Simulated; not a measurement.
# Sr2B4Ir3, a composed functional: a self-consistent calculation at fixed positions

Program: an electronic-structure code (development build), plane waves with its own PAW datasets. The cell is a crystal's, with a point defect. It was generated, and needn't be a real material.

## Input

Lengths are in Å, energies in eV and positions fractional. Keys for the starting density, mixing and convergence are left out.

```yaml
crystal:
  lattice:
    - [0.002092, 4.550548, 3.035658]
    - [-0.021086, -4.517993, 2.984863]
    - [5.348814, -0.003063, -3.027157]
  atoms:
    - { symbol: Sr, position: [0.04194, 0.049255, 0.067381] }
    - { symbol: Sr, position: [0.684782, 0.259421, 0.466706] }
    - { symbol: B, position: [0.377478, 0.705456, 0.031369] }
    - { symbol: B, position: [0.668986, 0.29431, 0.989051] }
    - { symbol: B, position: [0.427796, 0.591986, 0.5115] }
    - { symbol: B, position: [0.057477, 0.908415, 0.551787] }
    - { symbol: Ir, position: [0.647899, 0.635472, 0.257661] }
    - { symbol: Ir, position: [0.379776, 0.857605, 0.733403] }
    - { symbol: Ir, position: [0.114946, 0.619955, 0.238092] }
kpoints:
  mp_grid: { grid: [4, 4, 4], shift: [0.0, 0.0, 0.0] }
magnetization:
  spin_polarized: false
scf:
  occupations: { method: fermi_dirac }
  lower_state_search: "off"
hamiltonian:
  pseudopotentials: { kind: paw }
  xc: { exchange: { b88: 0.22, pbe: 0.78 }, correlation: lyp }
basis:
  ecutwfc: 420
```

## Result

- Free energy: -43507.0637 eV per cell, -4834.1182 eV per atom (its zero depends on the PAW datasets)
- Energy extrapolated to zero smearing: -43507.0065 eV per cell
- Valence electrons: 83
- k-points at the start of the run: 36
- Spin: not polarised

Electrons near each atom are the smooth valence density's integral over a sphere (radii in Å: Sr 1.40, B 1.15, Ir 1.40). The spheres may overlap, only waves up to 11 Å⁻¹ are summed, and the values aren't ionic charges.

| Atom | Electrons |
|---|---|
| Sr 1 | 8.23 |
| Sr 2 | 8.21 |
| B 3 | 3.03 |
| B 4 | 2.97 |
| B 5 | 3.35 |
| B 6 | 3.06 |
| Ir 7 | 16.54 |
| Ir 8 | 16.64 |
| Ir 9 | 16.45 |

Long-wave Fourier components of the smooth valence density, as its integral over the cell times exp(-iG·r), in electrons:

| h k l | d, Å | Re | Im |
|---|---|---|---|
| 0 0 1 | 5.339 | -1.44 | -18.2 |
| 1 0 -1 | 4.563 | -3.16 | 7.24 |
| 1 0 0 | 4.554 | -6.37 | -4.16 |
| 0 1 -1 | 4.535 | -2.59 | -23.2 |
| 1 -1 0 | 4.534 | -12.5 | -1.83 |
| 0 1 0 | 4.507 | -5.29 | 22.9 |
| 1 -1 1 | 3.465 | 3.09 | -9.31 |
| 1 -1 -1 | 3.447 | 8.08 | 14.4 |
| 1 1 -1 | 3.010 | -10.0 | -3.79 |
| 1 0 -2 | 2.911 | 11.5 | 11.9 |
| 0 1 -2 | 2.909 | 5.16 | -20.3 |
| 1 0 1 | 2.904 | 14.1 | -13.4 |
| 0 1 1 | 2.887 | 7.49 | 18.9 |
| 0 0 2 | 2.670 | -15.4 | -4.90 |

This state isn't known to be the ground state.
